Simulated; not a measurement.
# ScRh3Si, PBE: a self-consistent calculation at fixed positions

Program: an electronic-structure code (development build), plane waves with its own PAW datasets. The cell is a known structure type with other elements put in, at an estimated volume. It was generated, and needn't be a real material.

## Input

Lengths are in Å, energies in eV and positions fractional. Keys for the starting density, mixing and convergence are left out.

```yaml
crystal:
  lattice:
    - [4.19954, 0.0, 0.0]
    - [0.0, 4.19954, 0.0]
    - [0.0, 0.0, 4.19954]
  atoms:
    - { symbol: Sc, position: [0.0, 0.0, 0.0] }
    - { symbol: Rh, position: [0.0, 0.5, 0.5] }
    - { symbol: Rh, position: [0.5, 0.0, 0.5] }
    - { symbol: Rh, position: [0.5, 0.5, 0.0] }
    - { symbol: Si, position: [0.5, 0.5, 0.5] }
kpoints:
  mp_grid: { grid: [4, 4, 4], shift: [0.5, 0.5, 0.5] }
magnetization:
  spin_polarized: false
scf:
  occupations: { method: fermi_dirac }
  lower_state_search: "off"
hamiltonian:
  pseudopotentials: { kind: paw }
  xc: pbe
basis:
  ecutwfc: 420
```

## Result

- Free energy: -21981.8757 eV per cell, -4396.3751 eV per atom (its zero depends on the PAW datasets)
- Energy extrapolated to zero smearing: -21981.8716 eV per cell
- Valence electrons: 66
- k-points at the start of the run: 4
- Spin: not polarised

Electrons near each atom are the smooth valence density's integral over a sphere (radii in Å: Sc 1.40, Rh 1.40, Si 1.40). The spheres may overlap, only waves up to 11 Å⁻¹ are summed, and the values aren't ionic charges.

| Atom | Electrons |
|---|---|
| Sc 1 | 9.43 |
| Rh 2 | 16.74 |
| Rh 3 | 16.74 |
| Rh 4 | 16.74 |
| Si 5 | 6.34 |

Long-wave Fourier components of the smooth valence density, as its integral over the cell times exp(-iG·r), in electrons:

| h k l | d, Å | Re | Im |
|---|---|---|---|
| 0 0 1 | 4.199 | -7.49 | 0.00 |
| 0 1 0 | 4.199 | -7.49 | 0.00 |
| 1 0 0 | 4.199 | -7.49 | 0.00 |
| 0 1 1 | 2.970 | -3.39 | 0.00 |
| 0 1 -1 | 2.970 | -3.39 | 0.00 |
| 1 0 1 | 2.970 | -3.39 | 0.00 |
| 1 0 -1 | 2.970 | -3.39 | 0.00 |
| 1 1 0 | 2.970 | -3.39 | 0.00 |
| 1 -1 0 | 2.970 | -3.39 | 0.00 |
| 1 1 1 | 2.425 | 30.5 | 0.00 |
| 1 1 -1 | 2.425 | 30.5 | 0.00 |
| 1 -1 1 | 2.425 | 30.5 | 0.00 |
| 1 -1 -1 | 2.425 | 30.5 | 0.00 |
| 0 0 2 | 2.100 | 26.0 | 0.00 |

This state isn't known to be the ground state.
